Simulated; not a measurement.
# Sn4Cu4Dy3, r2SCAN: a self-consistent calculation at fixed positions

Program: an electronic-structure code (development build), plane waves with its own PAW datasets. The cell is a known structure type with other elements put in, then strained and with its atoms displaced. It was generated, and needn't be a real material.

## Input

Lengths are in Å, energies in eV and positions fractional. Keys for the starting density, mixing and convergence are left out.

```yaml
crystal:
  lattice:
    - [0.049443, 0.001971, 4.532524]
    - [-0.046043, -7.035395, -0.00306]
    - [7.262478, 3.565555, -2.183301]
  atoms:
    - { symbol: Sn, position: [0.465184, 0.82019, 0.989137] }
    - { symbol: Sn, position: [0.50793, 0.187516, 0.998348] }
    - { symbol: Cu, position: [0.338471, 0.125928, 0.681358] }
    - { symbol: Cu, position: [0.67744, 0.825242, 0.317784] }
    - { symbol: Cu, position: [0.323725, 0.530016, 0.686566] }
    - { symbol: Cu, position: [0.715469, 0.484758, 0.368694] }
    - { symbol: Dy, position: [0.025283, 0.490486, 0.982524] }
    - { symbol: Dy, position: [0.154218, 0.114104, 0.240418] }
    - { symbol: Dy, position: [0.892302, 0.896152, 0.769703] }
    - { symbol: Sn, position: [0.224838, 0.707134, 0.401303] }
    - { symbol: Sn, position: [0.813253, 0.284729, 0.581654] }
kpoints:
  mp_grid: { grid: [4, 3, 3], shift: [0.0, 0.0, 0.5] }
magnetization:
  spin_polarized: false
scf:
  occupations: { method: fermi_dirac }
  lower_state_search: standard
hamiltonian:
  pseudopotentials: { kind: paw }
  xc: r2scan
basis:
  ecutwfc: 500
```

## Result

- Free energy: -82523.7412 eV per cell, -7502.1583 eV per atom (its zero depends on the PAW datasets)
- Energy extrapolated to zero smearing: -82523.2595 eV per cell
- Valence electrons: 192
- k-points at the start of the run: 19
- Spin: not polarised

Electrons near each atom are the smooth valence density's integral over a sphere (radii in Å: Sn 1.40, Cu 1.40, Dy 1.40). The spheres may overlap, only waves up to 11 Å⁻¹ are summed, and the values aren't ionic charges.

| Atom | Electrons |
|---|---|
| Sn 1 | 12.70 |
| Sn 2 | 12.67 |
| Cu 3 | 18.58 |
| Cu 4 | 18.53 |
| Cu 5 | 18.56 |
| Cu 6 | 18.50 |
| Dy 7 | 17.84 |
| Dy 8 | 17.82 |
| Dy 9 | 17.85 |
| Sn 10 | 12.39 |
| Sn 11 | 12.38 |

Long-wave Fourier components of the smooth valence density, as its integral over the cell times exp(-iG·r), in electrons:

| h k l | d, Å | Re | Im |
|---|---|---|---|
| 0 0 1 | 7.262 | -8.99 | 5.08 |
| 0 1 -1 | 6.365 | -1.50 | -1.87 |
| 0 1 0 | 6.299 | -0.90 | 2.50 |
| 1 0 0 | 4.354 | -5.91 | -5.86 |
| 1 0 -1 | 4.299 | -15.6 | -8.94 |
| 0 1 -2 | 4.013 | 6.83 | 3.35 |
| 0 1 1 | 3.964 | 19.8 | -0.64 |
| 1 -1 0 | 3.811 | 4.38 | -1.64 |
| 1 1 -1 | 3.809 | 14.6 | 2.57 |
| 0 0 2 | 3.631 | -20.1 | 11.6 |
| 0 2 -1 | 3.518 | 2.81 | -8.52 |
| 1 -1 1 | 3.411 | -18.1 | 1.95 |
| 1 1 0 | 3.389 | -17.6 | -6.31 |
| 1 1 -2 | 3.357 | -8.69 | -2.14 |

This state isn't known to be the ground state.
